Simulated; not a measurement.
# Co2Cu4O6, PBE: a self-consistent calculation at fixed positions

Program: an electronic-structure code (development build), plane waves with its own PAW datasets. The cell is strained, with displaced atoms. It was generated, and needn't be a real material. It carries a charge of -1 e.

## Input

Lengths are in Å, energies in eV and positions fractional. Keys for the starting density, mixing and convergence are left out.

```yaml
crystal:
  lattice:
    - [9.657623, 0.06572, -0.022875]
    - [0.027802, 4.054189, 0.026082]
    - [-0.007775, 0.020957, 3.24777]
  atoms:
    - { symbol: Co, position: [0.243537, 0.248031, 0.335504] }
    - { symbol: Co, position: [0.750636, 0.744566, 0.647545] }
    - { symbol: Cu, position: [0.084631, 0.760458, 0.795872] }
    - { symbol: Cu, position: [0.422032, 0.742164, 0.796597] }
    - { symbol: Cu, position: [0.583876, 0.24419, 0.20116] }
    - { symbol: Cu, position: [0.913688, 0.265939, 0.192038] }
    - { symbol: O, position: [0.244473, 0.761131, 0.442447] }
    - { symbol: O, position: [0.747466, 0.264023, 0.555391] }
    - { symbol: O, position: [0.092732, 0.260442, 0.889879] }
    - { symbol: O, position: [0.410043, 0.262988, 0.868099] }
    - { symbol: O, position: [0.578244, 0.747597, 0.142221] }
    - { symbol: O, position: [0.908705, 0.745079, 0.145348] }
kpoints:
  mp_grid: { grid: [2, 5, 6], shift: [0.5, 0.0, 0.5] }
magnetization:
  spin_polarized: true
scf:
  occupations: { method: fermi_dirac, width: 0.0237 }
hamiltonian:
  pseudopotentials: { kind: paw }
  xc: pbe
total_charge: -1
basis:
  ecutwfc: 420
```

## Result

- Free energy: -40136.7487 eV per cell, -3344.7291 eV per atom (its zero depends on the PAW datasets)
- Energy extrapolated to zero smearing: -40136.7416 eV per cell
- Valence electrons: 147
- k-points at the start of the run: 30
- Spin: collinear
- Total spin moment of the cell: about 5.4 μB

Electrons near each atom are the smooth valence density's integral over a sphere (radii in Å: Co 1.39, Cu 1.40, O 0.95). The spheres may overlap, only waves up to 11 Å⁻¹ are summed, and the values aren't ionic charges. The spin moments are the program's own, from other spheres that don't overlap.

| Atom | Electrons | Spin moment, μB |
|---|---|---|
| Co 1 | 16.48 | 2.31 |
| Co 2 | 16.41 | 2.23 |
| Cu 3 | 18.88 | -0.05 |
| Cu 4 | 19.00 | -0.04 |
| Cu 5 | 18.94 | 0.03 |
| Cu 6 | 18.91 | 0.01 |
| O 7 | 5.68 | 0.12 |
| O 8 | 5.68 | 0.12 |
| O 9 | 5.66 | 0.09 |
| O 10 | 5.64 | 0.08 |
| O 11 | 5.67 | 0.06 |
| O 12 | 5.65 | 0.08 |

Long-wave Fourier components of the smooth valence density, as the integral over the cell of the density times exp(-iG·r), in electrons:

| h k l | d, Å | Re | Im |
|---|---|---|---|
| 1 0 0 | 9.657 | 0.02 | 0.37 |
| 2 0 0 | 4.828 | 3.15 | -1.76 |
| 0 1 0 | 4.054 | -2.15 | 0.08 |
| 1 1 0 | 3.756 | 3.26 | -2.40 |
| 1 -1 0 | 3.720 | -3.74 | -1.28 |
| 0 0 1 | 3.248 | 7.85 | -1.33 |
| 3 0 0 | 3.219 | -5.93 | -0.08 |
| 2 1 0 | 3.126 | -0.96 | -1.55 |
| 2 -1 0 | 3.084 | 0.22 | -5.19 |
| 1 0 -1 | 3.083 | -10.4 | -0.33 |
| 1 0 1 | 3.074 | 11.0 | -1.73 |
| 2 0 -1 | 2.701 | 34.5 | 0.00 |
| 2 0 1 | 2.689 | 33.6 | 2.36 |
| 0 1 1 | 2.551 | -56.1 | -2.85 |

This state isn't known to be the ground state.
